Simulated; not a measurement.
# CdMgC2O6, a composed functional: a self-consistent calculation at fixed positions

Program: an electronic-structure code (development build), plane waves with its own PAW datasets. The cell is strained, with displaced atoms. It was generated, and needn't be a real material.

## Input

Lengths are in Å, energies in eV and positions fractional. Keys for the starting density, mixing and convergence are left out.

```yaml
crystal:
  lattice:
    - [2.528829, 4.268006, -0.02959]
    - [-2.397243, 4.192035, -0.073926]
    - [0.004527, -2.885242, 5.392346]
  atoms:
    - { symbol: Cd, position: [0.00083, 0.003469, 0.002902] }
    - { symbol: Mg, position: [0.499959, 0.501053, 0.508288] }
    - { symbol: C, position: [0.235881, 0.236373, 0.730514] }
    - { symbol: C, position: [0.760938, 0.755385, 0.269139] }
    - { symbol: O, position: [0.761782, 0.771482, 0.833343] }
    - { symbol: O, position: [0.303693, 0.762651, 0.833278] }
    - { symbol: O, position: [0.766387, 0.303422, 0.832215] }
    - { symbol: O, position: [0.241947, 0.227771, 0.161539] }
    - { symbol: O, position: [0.70038, 0.233278, 0.161901] }
    - { symbol: O, position: [0.244203, 0.691013, 0.163718] }
kpoints:
  mp_grid: { grid: [3, 3, 2], shift: [0, 0, 0] }
magnetization:
  spin_polarized: false
scf:
  occupations: { method: fermi_dirac }
hamiltonian:
  pseudopotentials: { kind: paw }
  xc: { exchange: pbesol, correlation: pbesol, exx: { coeff: 0.136 } }
basis:
  ecutwfc: 420
```

## Result

The hybrid ran on the mesh above. Its free energy and density were then corrected to a 4×5×4 mesh, by adding the change that a PBEsol run showed between the two meshes.

- Free energy: -13938.1129 eV per cell, -1393.8113 eV per atom (its zero depends on the PAW datasets)
- Valence electrons: 74
- k-points at the start of the run: 10
- Spin: not polarised

Electrons near each atom are the smooth valence density's integral over a sphere (radii in Å: Cd 1.40, Mg 1.40, C 1.06, O 0.95). The spheres may overlap, only waves up to 11 Å⁻¹ are summed, and the values aren't ionic charges.

| Atom | Electrons |
|---|---|
| Cd 1 | 22.19 |
| Mg 2 | 8.99 |
| C 3 | 2.68 |
| C 4 | 2.68 |
| O 5 | 5.64 |
| O 6 | 5.59 |
| O 7 | 5.60 |
| O 8 | 5.66 |
| O 9 | 5.62 |
| O 10 | 5.58 |

Long-wave Fourier components of the smooth valence density, as its integral over the cell times exp(-iG·r), in electrons:

| h k l | d, Å | Re | Im |
|---|---|---|---|
| 0 0 1 | 5.356 | 24.7 | 0.40 |
| 1 0 0 | 4.170 | 6.23 | -0.06 |
| 1 1 -1 | 4.114 | 6.51 | -0.48 |
| 0 1 0 | 4.034 | 6.73 | -0.31 |
| 1 0 -1 | 3.795 | 25.8 | 0.18 |
| 0 1 -1 | 3.764 | 26.0 | -0.01 |
| 1 1 0 | 3.704 | 25.9 | -0.68 |
| 1 1 -2 | 2.949 | 15.3 | 1.20 |
| 1 0 1 | 2.945 | 14.9 | -0.51 |
| 0 1 1 | 2.862 | 14.9 | -0.99 |
| 0 0 2 | 2.678 | 3.71 | -1.50 |
| 0 1 -2 | 2.587 | 13.6 | -0.72 |
| 1 0 -2 | 2.573 | 13.5 | -0.76 |
| 1 1 1 | 2.528 | 13.2 | -0.08 |

This state isn't known to be the ground state.
